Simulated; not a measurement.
# CrF6MgO4CaGeLi2, a composed functional: a self-consistent calculation at fixed positions

Program: an electronic-structure code (development build), plane waves with its own PAW datasets. The cell is a stack of two films. It was generated, and needn't be a real material.

## Input

Lengths are in Å, energies in eV and positions fractional. Keys for the starting density, mixing and convergence are left out.

```yaml
crystal:
  lattice:
    - [5.118396, -0.036217, 0.020105]
    - [0.035578, -5.119382, -0.023529]
    - [0.028674, 0.034162, 7.365127]
  atoms:
    - { symbol: Cr, position: [0.558321, 0.792054, 0.142335] }
    - { symbol: F, position: [0.541649, 0.682803, 0.393534] }
    - { symbol: F, position: [0.363266, 0.083916, 0.194542] }
    - { symbol: F, position: [0.2678, 0.60209, 0.098237] }
    - { symbol: F, position: [0.041019, 0.389013, 0.397323] }
    - { symbol: F, position: [0.759776, 0.489601, 0.099623] }
    - { symbol: F, position: [0.849081, 0.979649, 0.199353] }
    - { symbol: Mg, position: [0.060037, 0.290274, 0.145066] }
    - { symbol: O, position: [0.319041, 0.05377, 0.694532] }
    - { symbol: O, position: [0.425796, 0.554051, 0.881719] }
    - { symbol: O, position: [0.930986, 0.658544, 0.701837] }
    - { symbol: O, position: [0.823624, 0.16224, 0.878249] }
    - { symbol: Ca, position: [0.626661, 0.351114, 0.56633] }
    - { symbol: Ge, position: [0.126895, 0.855249, 0.571562] }
    - { symbol: Li, position: [0.62359, 0.853601, 0.793393] }
    - { symbol: Li, position: [0.125139, 0.353129, 0.782622] }
kpoints:
  mp_grid: { grid: [4, 4, 3], shift: [0.5, 0.5, 0.5] }
magnetization:
  spin_polarized: false
scf:
  occupations: { method: fermi_dirac }
  lower_state_search: "off"
hamiltonian:
  pseudopotentials: { kind: paw }
  xc: { exchange: { rpbe: 0.33, b88: 0.67 }, correlation: pbe }
basis:
  ecutwfc: 420
```

## Result

- Free energy: -18982.8567 eV per cell, -1186.4285 eV per atom (its zero depends on the PAW datasets)
- Energy extrapolated to zero smearing: -18982.6149 eV per cell
- Valence electrons: 120
- k-points at the start of the run: 24
- Spin: not polarised

Electrons near each atom are the smooth valence density's integral over a sphere (radii in Å: Cr 1.40, F 0.96, Mg 1.40, O 0.95, Ca 1.40, Ge 1.40, Li 1.40). The spheres may overlap, only waves up to 11 Å⁻¹ are summed, and the values aren't ionic charges.

| Atom | Electrons |
|---|---|
| Cr 1 | 14.56 |
| F 2 | 6.72 |
| F 3 | 6.78 |
| F 4 | 6.76 |
| F 5 | 6.73 |
| F 6 | 6.76 |
| F 7 | 6.76 |
| Mg 8 | 10.11 |
| O 9 | 5.77 |
| O 10 | 5.45 |
| O 11 | 5.72 |
| O 12 | 5.45 |
| Ca 13 | 8.46 |
| Ge 14 | 13.98 |
| Li 15 | 3.64 |
| Li 16 | 3.73 |

Long-wave Fourier components of the smooth valence density, as its integral over the cell times exp(-iG·r), in electrons:

| h k l | d, Å | Re | Im |
|---|---|---|---|
| 0 0 1 | 7.365 | 4.79 | -12.8 |
| 0 1 0 | 5.119 | -3.74 | 8.85 |
| 1 0 0 | 5.118 | -0.49 | -1.57 |
| 0 1 -1 | 4.222 | -4.39 | -4.11 |
| 1 0 1 | 4.218 | -4.21 | 11.0 |
| 1 0 -1 | 4.187 | -10.8 | 1.16 |
| 0 1 1 | 4.185 | -2.75 | -1.60 |
| 0 0 2 | 3.682 | -6.98 | -31.6 |
| 1 1 0 | 3.645 | 1.13 | -19.6 |
| 1 -1 0 | 3.594 | -0.82 | 9.87 |
| 1 1 -1 | 3.268 | 7.35 | -16.1 |
| 1 1 1 | 3.265 | -20.4 | 9.96 |
| 1 -1 1 | 3.245 | 25.8 | 22.1 |
| 1 -1 -1 | 3.215 | -21.6 | 28.9 |

This state isn't known to be the ground state.
